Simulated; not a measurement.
# Te2Ca2, HSE06: a self-consistent calculation at fixed positions

Program: an electronic-structure code (development build), plane waves with its own PAW datasets. The cell is a crystal's, with a point defect. It was generated, and needn't be a real material.

## Input

Lengths are in Å, energies in eV and positions fractional. Keys for the starting density, mixing and convergence are left out.

```yaml
crystal:
  lattice:
    - [-3.152577, 0.051645, 3.174251]
    - [3.094771, -0.004042, 3.116445]
    - [-0.055687, 6.180191, 0.047603]
  atoms:
    - { symbol: Te, position: [0.920662, 0.925378, 0.040243] }
    - { symbol: Ca, position: [0.4358, 0.586987, 0.521251] }
    - { symbol: Te, position: [0.065694, 0.951532, 0.434635] }
    - { symbol: Ca, position: [0.468665, 0.514984, 0.964645] }
kpoints:
  mp_grid: { grid: [3, 3, 2], shift: [0, 0, 0] }
magnetization:
  spin_polarized: false
scf:
  occupations: { method: fermi_dirac }
hamiltonian:
  pseudopotentials: { kind: paw }
  xc: hse06
basis:
  ecutwfc: 420
```

## Result

The hybrid ran on the mesh above. Its free energy and density were then corrected to a 4×4×3 mesh, by adding the change that a PBE run showed between the two meshes.

- Free energy: -17602.9536 eV per cell, -4400.7384 eV per atom (its zero depends on the PAW datasets)
- Valence electrons: 52
- k-points at the start of the run: 10
- Spin: not polarised

Electrons near each atom are the smooth valence density's integral over a sphere (radii in Å: Te 1.40, Ca 1.40). The spheres may overlap, only waves up to 11 Å⁻¹ are summed, and the values aren't ionic charges.

| Atom | Electrons |
|---|---|
| Te 1 | 14.33 |
| Ca 2 | 8.78 |
| Te 3 | 14.46 |
| Ca 4 | 8.53 |

Long-wave Fourier components of the smooth valence density, as its integral over the cell times exp(-iG·r), in electrons:

| h k l | d, Å | Re | Im |
|---|---|---|---|
| 0 0 1 | 6.179 | 0.54 | -5.99 |
| 1 0 0 | 4.473 | 8.30 | -3.36 |
| 0 1 0 | 4.392 | 9.35 | 13.7 |
| 1 0 1 | 3.664 | -0.04 | 1.96 |
| 1 0 -1 | 3.584 | -0.32 | 18.8 |
| 0 1 -1 | 3.583 | -2.89 | 7.65 |
| 0 1 1 | 3.576 | 1.02 | -9.50 |
| 1 1 0 | 3.145 | 26.7 | 6.67 |
| 1 -1 0 | 3.123 | 25.7 | 0.24 |
| 0 0 2 | 3.090 | 26.0 | 3.39 |
| 1 1 1 | 2.820 | -1.99 | 6.26 |
| 1 -1 1 | 2.807 | 1.31 | -0.47 |
| 1 1 -1 | 2.786 | -4.72 | 12.0 |
| 1 -1 -1 | 2.768 | 7.40 | 6.00 |

This state isn't known to be the ground state.
